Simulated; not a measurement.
# Bi2TiKTe6, PBEsol with spin-orbit coupling: a self-consistent calculation at fixed positions

Program: an electronic-structure code (development build), plane waves with its own PAW datasets. The cell is a known structure type with other elements put in, at an estimated volume. It was generated, and needn't be a real material.

## Input

Lengths are in Å, energies in eV and positions fractional. Keys for the starting density, mixing and convergence are left out.

```yaml
crystal:
  lattice:
    - [0.0, 5.262576, 5.262576]
    - [5.262576, 0.0, 5.262576]
    - [5.262576, 5.262576, 0.0]
  atoms:
    - { symbol: Bi, position: [0.25, 0.25, 0.25] }
    - { symbol: Bi, position: [0.75, 0.75, 0.75] }
    - { symbol: Ti, position: [0.0, 0.0, 0.0] }
    - { symbol: K, position: [0.5, 0.5, 0.5] }
    - { symbol: Te, position: [0.784, 0.216, 0.216] }
    - { symbol: Te, position: [0.216, 0.784, 0.216] }
    - { symbol: Te, position: [0.216, 0.784, 0.784] }
    - { symbol: Te, position: [0.784, 0.216, 0.784] }
    - { symbol: Te, position: [0.216, 0.216, 0.784] }
    - { symbol: Te, position: [0.784, 0.784, 0.216] }
kpoints:
  mp_grid: { grid: [3, 3, 3], shift: [0.0, 0.0, 0.0] }
magnetization:
  noncollinear: true
  spin_orbit: true
scf:
  occupations: { method: fermi_dirac }
hamiltonian:
  pseudopotentials: { kind: paw_fr }
  xc: pbesol
basis:
  ecutwfc: 420
```

## Result

- Free energy: -69974.3581 eV per cell, -6997.4358 eV per atom (its zero depends on the PAW datasets)
- Energy extrapolated to zero smearing: -69974.2060 eV per cell
- Valence electrons: 147
- k-points at the start of the run: 4
- Spin: spinor wavefunctions, with every site's spin moment under 0.01 μB

Electrons near each atom are the smooth valence density's integral over a sphere (radii in Å: Bi 1.40, Ti 1.40, K 1.40, Te 1.40). The spheres may overlap, only waves up to 11 Å⁻¹ are summed, and the values aren't ionic charges.

| Atom | Electrons |
|---|---|
| Bi 1 | 12.69 |
| Bi 2 | 12.69 |
| Ti 3 | 13.06 |
| K 4 | 8.08 |
| Te 5 | 14.26 |
| Te 6 | 14.26 |
| Te 7 | 14.26 |
| Te 8 | 14.26 |
| Te 9 | 14.26 |
| Te 10 | 14.26 |

Long-wave Fourier components of the smooth valence density, as its integral over the cell times exp(-iG·r), in electrons:

| h k l | d, Å | Re | Im |
|---|---|---|---|
| 0 0 1 | 6.077 | 20.4 | 0.00 |
| 0 1 0 | 6.077 | 20.4 | 0.00 |
| 1 0 0 | 6.077 | 20.4 | 0.00 |
| 1 1 1 | 6.077 | 20.4 | 0.00 |
| 0 1 1 | 5.263 | 22.2 | 0.00 |
| 1 0 1 | 5.263 | 22.2 | 0.00 |
| 1 1 0 | 5.263 | 22.2 | 0.00 |
| 0 1 -1 | 3.721 | 15.7 | 0.00 |
| 1 0 -1 | 3.721 | 15.7 | 0.00 |
| 1 1 2 | 3.721 | 15.7 | 0.00 |
| 1 2 1 | 3.721 | 15.7 | 0.00 |
| 1 -1 0 | 3.721 | 15.7 | 0.00 |
| 2 1 1 | 3.721 | 15.7 | 0.00 |
| 0 1 2 | 3.174 | -0.81 | 0.00 |

This state isn't known to be the ground state.
